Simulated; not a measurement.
# KClO3, r2SCAN: a self-consistent calculation at fixed positions

Program: an electronic-structure code (development build), plane waves with its own PAW datasets. The cell is a known structure type with other elements put in, then strained and with its atoms displaced. It was generated, and needn't be a real material.

## Input

Lengths are in Å, energies in eV and positions fractional. Keys for the starting density, mixing and convergence are left out.

```yaml
crystal:
  lattice:
    - [4.286766, -0.025787, 0.015964]
    - [0.273308, 4.264184, 0.003963]
    - [0.313245, 0.27922, 4.274333]
  atoms:
    - { symbol: K, position: [0.992532, 0.986151, 0.999682] }
    - { symbol: Cl, position: [0.503801, 0.471725, 0.530209] }
    - { symbol: O, position: [0.56931, 0.608311, 0.111325] }
    - { symbol: O, position: [0.158561, 0.551006, 0.582976] }
    - { symbol: O, position: [0.566482, 0.112518, 0.57389] }
kpoints:
  mp_grid: { grid: [4, 4, 4], shift: [0.5, 0.0, 0.5] }
magnetization:
  spin_polarized: false
scf:
  occupations: { method: fermi_dirac }
  lower_state_search: "off"
hamiltonian:
  pseudopotentials: { kind: paw }
  xc: r2scan
basis:
  ecutwfc: 500
```

## Result

- Free energy: -4326.6056 eV per cell, -865.3211 eV per atom (its zero depends on the PAW datasets)
- Energy extrapolated to zero smearing: -4326.6056 eV per cell
- Valence electrons: 34
- k-points at the start of the run: 32
- Spin: not polarised

Electrons near each atom are the smooth valence density's integral over a sphere (radii in Å: K 1.40, Cl 1.28, O 0.95). The spheres may overlap, only waves up to 11 Å⁻¹ are summed, and the values aren't ionic charges.

| Atom | Electrons |
|---|---|
| K 1 | 7.86 |
| Cl 2 | 7.78 |
| O 3 | 5.51 |
| O 4 | 5.85 |
| O 5 | 5.78 |

Long-wave Fourier components of the smooth valence density, as the integral over the cell of the density times exp(-iG·r), in electrons:

| h k l | d, Å | Re | Im |
|---|---|---|---|
| 0 0 1 | 4.273 | -3.03 | 2.39 |
| 1 0 0 | 4.268 | -4.75 | 0.42 |
| 0 1 0 | 4.256 | -3.09 | 1.39 |
| 1 0 1 | 3.136 | 9.18 | 4.72 |
| 0 1 1 | 3.121 | 8.91 | 5.63 |
| 1 1 0 | 3.097 | 7.29 | 5.48 |
| 1 -1 0 | 2.937 | 4.49 | 1.72 |
| 0 1 -1 | 2.920 | 3.25 | 3.33 |
| 1 0 -1 | 2.916 | 4.07 | 1.73 |
| 1 1 1 | 2.637 | -0.19 | -11.0 |
| 1 -1 1 | 2.425 | 10.4 | -5.07 |
| 1 -1 -1 | 2.416 | 10.4 | 4.79 |
| 1 1 -1 | 2.395 | 10.8 | -6.59 |
| 0 0 2 | 2.136 | 8.91 | -9.38 |

This state isn't known to be the ground state.
